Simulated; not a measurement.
# S4Cr2Cu2, r2SCAN +U: a self-consistent calculation at fixed positions

Program: an electronic-structure code (development build), plane waves with its own PAW datasets. The cell matches entry 1537383 of the Crystallography Open Database, at 1.049 times its volume per atom.

## Input

Lengths are in Å, energies in eV and positions fractional. Keys for the starting density, mixing and convergence are left out.

```yaml
crystal:
  lattice:
    - [0.0, 2.0487079, 12.78346576]
    - [3.54847873, 0.0, 0.0]
    - [0.0, -2.04871806, 6.39173288]
  atoms:
    - { symbol: S, position: [0.26, 0.0, 0.26] }
    - { symbol: S, position: [0.76, 0.5, 0.26] }
    - { symbol: Cr, position: [0.36, 0.5, 0.86], spin: 3.0 }
    - { symbol: Cr, position: [0.86, 0.0, 0.86], spin: -3.0 }
    - { symbol: S, position: [0.13, 0.0, 0.13] }
    - { symbol: S, position: [0.63, 0.5, 0.13] }
    - { symbol: Cu, position: [0.0, 0.0, 0.0], spin: 1.0 }
    - { symbol: Cu, position: [0.5, 0.5, 0.0], spin: -1.0 }
kpoints:
  mp_grid: { grid: [3, 5, 6], shift: [0.0, 0.0, 0.0] }
magnetization:
  spin_polarized: true
scf:
  occupations: { method: methfessel_paxton, width: 0.2398 }
hamiltonian:
  pseudopotentials: { kind: paw }
  xc: r2scan
  hubbard:
    projectors: all-electron-ortho-atomic
    sites:
      - { species: Cr, l: d, u: 4.49, j: 0.79 }
      - { species: Cu, l: d, u: 4.77, j: 1.0 }
basis:
  ecutwfc: 500
```

## Result

- Free energy: -23649.1233 eV per cell, -2956.1404 eV per atom (its zero depends on the PAW datasets)
- Energy extrapolated to zero smearing: -23649.1246 eV per cell
- Valence electrons: 90
- k-points at the start of the run: 30
- Spin: collinear
- Total spin moment of the cell: about 0.0 μB

Electrons near each atom are the smooth valence density's integral over a sphere (radii in Å: S 1.32, Cr 1.40, Cu 1.40). The spheres may overlap, only waves up to 11 Å⁻¹ are summed, and the values aren't ionic charges. The spin moments are the program's own, from other spheres that don't overlap.

| Atom | Electrons | Spin moment, μB |
|---|---|---|
| S 1 | 5.59 | -0.04 |
| S 2 | 5.59 | 0.04 |
| Cr 3 | 13.51 | 3.04 |
| Cr 4 | 13.51 | -3.04 |
| S 5 | 5.49 | -0.09 |
| S 6 | 5.49 | 0.09 |
| Cu 7 | 18.35 | -0.02 |
| Cu 8 | 18.35 | 0.02 |

Long-wave Fourier components of the smooth valence density, as its integral over the cell times exp(-iG·r), in electrons:

| h k l | d, Å | Re | Im |
|---|---|---|---|
| 2 0 1 | 6.392 | 7.68 | 15.4 |
| 4 0 2 | 3.196 | 36.1 | -8.51 |
| 1 1 0 | 3.034 | 44.7 | 5.28 |
| 1 -1 0 | 3.034 | 44.7 | 5.28 |
| 0 0 1 | 3.034 | 44.7 | 5.28 |
| 1 1 1 | 2.926 | 20.1 | 13.8 |
| 1 -1 1 | 2.926 | 20.1 | 13.8 |
| 2 0 0 | 2.926 | 20.1 | 13.8 |
| 2 0 2 | 2.587 | 11.4 | -6.64 |
| 3 1 1 | 2.587 | 11.4 | -6.64 |
| 3 -1 1 | 2.587 | 11.4 | -6.64 |
| 3 1 2 | 2.398 | 18.4 | -15.5 |
| 3 -1 2 | 2.398 | 18.4 | -15.5 |
| 4 0 1 | 2.398 | 18.4 | -15.5 |

This state isn't known to be the ground state.
